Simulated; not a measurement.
# Si2Ru3Er, r2SCAN +U: a self-consistent calculation at fixed positions

Program: an electronic-structure code (development build), plane waves with its own PAW datasets. The cell is a known structure type with other elements put in, at an estimated volume. It was generated, and needn't be a real material.

## Input

Lengths are in Å, energies in eV and positions fractional. Keys for the starting density, mixing and convergence are left out.

```yaml
crystal:
  lattice:
    - [2.935819, 5.084987, 0.0]
    - [-2.935819, 5.084987, 0.0]
    - [0.0, 0.0, 3.240302]
  atoms:
    - { symbol: Si, position: [0.3333, 0.3334, 0.0] }
    - { symbol: Si, position: [0.6666, 0.6667, 0.0] }
    - { symbol: Ru, position: [0.5, 0.5, 0.5] }
    - { symbol: Ru, position: [0.5, 0.0, 0.5] }
    - { symbol: Ru, position: [0.0, 0.5, 0.5] }
    - { symbol: Er, position: [0.0, 0.0, 0.0] }
kpoints:
  mp_grid: { grid: [4, 4, 6], shift: [0.0, 0.0, 0.0] }
magnetization:
  spin_polarized: false
scf:
  occupations: { method: fermi_dirac }
hamiltonian:
  pseudopotentials: { kind: paw }
  xc: r2scan
  hubbard:
    projectors: all-electron-ortho-atomic
    sites: [{ species: Er, l: f, u_eff: 4.84 }]
basis:
  ecutwfc: 500
```

## Result

- Free energy: -31049.1975 eV per cell, -5174.8662 eV per atom (its zero depends on the PAW datasets)
- Energy extrapolated to zero smearing: -31049.1122 eV per cell
- Valence electrons: 78
- k-points at the start of the run: 52 (the crystal's symmetry wasn't imposed)
- Spin: not polarised

Electrons near each atom are the smooth valence density's integral over a sphere (radii in Å: Si 1.40, Ru 1.40, Er 1.40). The spheres may overlap, only waves up to 11 Å⁻¹ are summed, and the values aren't ionic charges.

| Atom | Electrons |
|---|---|
| Si 1 | 4.33 |
| Si 2 | 4.33 |
| Ru 3 | 15.50 |
| Ru 4 | 15.50 |
| Ru 5 | 15.50 |
| Er 6 | 19.97 |

Eigenvalues of the Hubbard occupation matrices (for one spin):

- Er 6 4f: 0.00 0.89 0.99 0.99 1.00 1.00 1.00

Long-wave Fourier components of the smooth valence density, as the integral over the cell of the density times exp(-iG·r), in electrons:

| h k l | d, Å | Re | Im |
|---|---|---|---|
| 0 1 0 | 5.085 | 2.69 | 0.00 |
| 1 0 0 | 5.085 | 2.69 | 0.00 |
| 1 1 0 | 5.085 | 2.69 | 0.00 |
| 0 0 1 | 3.240 | -13.2 | 0.00 |
| 1 -1 0 | 2.936 | 6.72 | 0.00 |
| 1 2 0 | 2.936 | 6.72 | 0.00 |
| 2 1 0 | 2.936 | 6.72 | 0.00 |
| 0 1 1 | 2.733 | 21.7 | 0.00 |
| 0 1 -1 | 2.733 | 21.7 | 0.00 |
| 1 0 1 | 2.733 | 21.7 | 0.00 |
| 1 0 -1 | 2.733 | 21.7 | 0.00 |
| 1 1 1 | 2.733 | 21.7 | 0.00 |
| 1 1 -1 | 2.733 | 21.7 | 0.00 |
| 0 2 0 | 2.542 | 36.6 | 0.00 |

This state isn't known to be the ground state. Spin polarisation was switched off, and a magnetic state may lie much lower.
